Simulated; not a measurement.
# Pt2Br8Ga2, a composed functional: a self-consistent calculation at fixed positions

Program: an electronic-structure code (development build), plane waves with its own PAW datasets. The cell is a crystal's, with a point defect. It was generated, and needn't be a real material.

## Input

Lengths are in Å, energies in eV and positions fractional. Keys for the starting density, mixing and convergence are left out.

```yaml
crystal:
  lattice:
    - [5.733837, 0.022625, -0.022725]
    - [0.022625, 5.719423, -0.00096]
    - [-0.042833, -0.00181, 10.84293]
  atoms:
    - { symbol: Pt, position: [0.002216, 0.007911, 0.506369] }
    - { symbol: Pt, position: [0.984552, 0.00788, 0.994248] }
    - { symbol: Br, position: [0.004305, 0.495186, 0.249477] }
    - { symbol: Ga, position: [0.518228, 0.007274, 0.740851] }
    - { symbol: Br, position: [0.221974, 0.264873, 0.379488] }
    - { symbol: Ga, position: [0.285101, 0.765513, 0.617968] }
    - { symbol: Br, position: [0.766818, 0.743234, 0.381972] }
    - { symbol: Br, position: [0.736964, 0.235969, 0.622017] }
    - { symbol: Br, position: [0.238669, 0.721226, 0.12836] }
    - { symbol: Br, position: [0.25569, 0.254747, 0.876416] }
    - { symbol: Br, position: [0.766741, 0.262598, 0.121905] }
    - { symbol: Br, position: [0.722853, 0.751202, 0.880915] }
kpoints:
  mp_grid: { grid: [3, 3, 2], shift: [0.0, 0.0, 0.5] }
magnetization:
  spin_polarized: false
scf:
  occupations: { method: fermi_dirac, width: 0.0113 }
  lower_state_search: "off"
hamiltonian:
  pseudopotentials: { kind: paw }
  xc:
    exchange: { pbe: { weight: 1.0, kappa: 0.804, mu: 0.2227 } }
    correlation: pbe
total_charge: 2
basis:
  ecutwfc: 420
```

## Result

- Free energy: -54909.0213 eV per cell, -4575.7518 eV per atom (its zero depends on the PAW datasets)
- Energy extrapolated to zero smearing: -54909.0202 eV per cell
- Valence electrons: 116
- k-points at the start of the run: 9
- Spin: not polarised

Electrons near each atom are the smooth valence density's integral over a sphere (radii in Å: Pt 1.40, Br 1.40, Ga 1.40). The spheres may overlap, only waves up to 11 Å⁻¹ are summed, and the values aren't ionic charges.

| Atom | Electrons |
|---|---|
| Pt 1 | 17.05 |
| Pt 2 | 16.90 |
| Br 3 | 6.32 |
| Ga 4 | 12.15 |
| Br 5 | 6.19 |
| Ga 6 | 11.75 |
| Br 7 | 6.09 |
| Br 8 | 6.22 |
| Br 9 | 6.04 |
| Br 10 | 6.03 |
| Br 11 | 6.13 |
| Br 12 | 6.08 |

Long-wave Fourier components of the smooth valence density, as its integral over the cell times exp(-iG·r), in electrons:

| h k l | d, Å | Re | Im |
|---|---|---|---|
| 0 0 1 | 10.843 | -5.44 | 11.2 |
| 1 0 0 | 5.734 | 23.2 | -3.30 |
| 0 1 0 | 5.719 | 36.4 | 3.67 |
| 0 0 2 | 5.421 | 16.4 | -7.26 |
| 1 0 -1 | 5.085 | -0.88 | 24.8 |
| 0 1 -1 | 5.059 | 0.97 | -24.0 |
| 0 1 1 | 5.058 | -5.63 | 14.6 |
| 1 0 1 | 5.052 | 3.73 | -12.8 |
| 1 1 0 | 4.065 | 17.9 | -1.36 |
| 1 -1 0 | 4.033 | 6.28 | 6.31 |
| 1 0 -2 | 3.955 | 38.0 | -3.13 |
| 0 1 -2 | 3.935 | 14.1 | 2.39 |
| 0 1 2 | 3.934 | 25.9 | -2.24 |
| 1 0 2 | 3.924 | 26.4 | 3.06 |

This state isn't known to be the ground state.
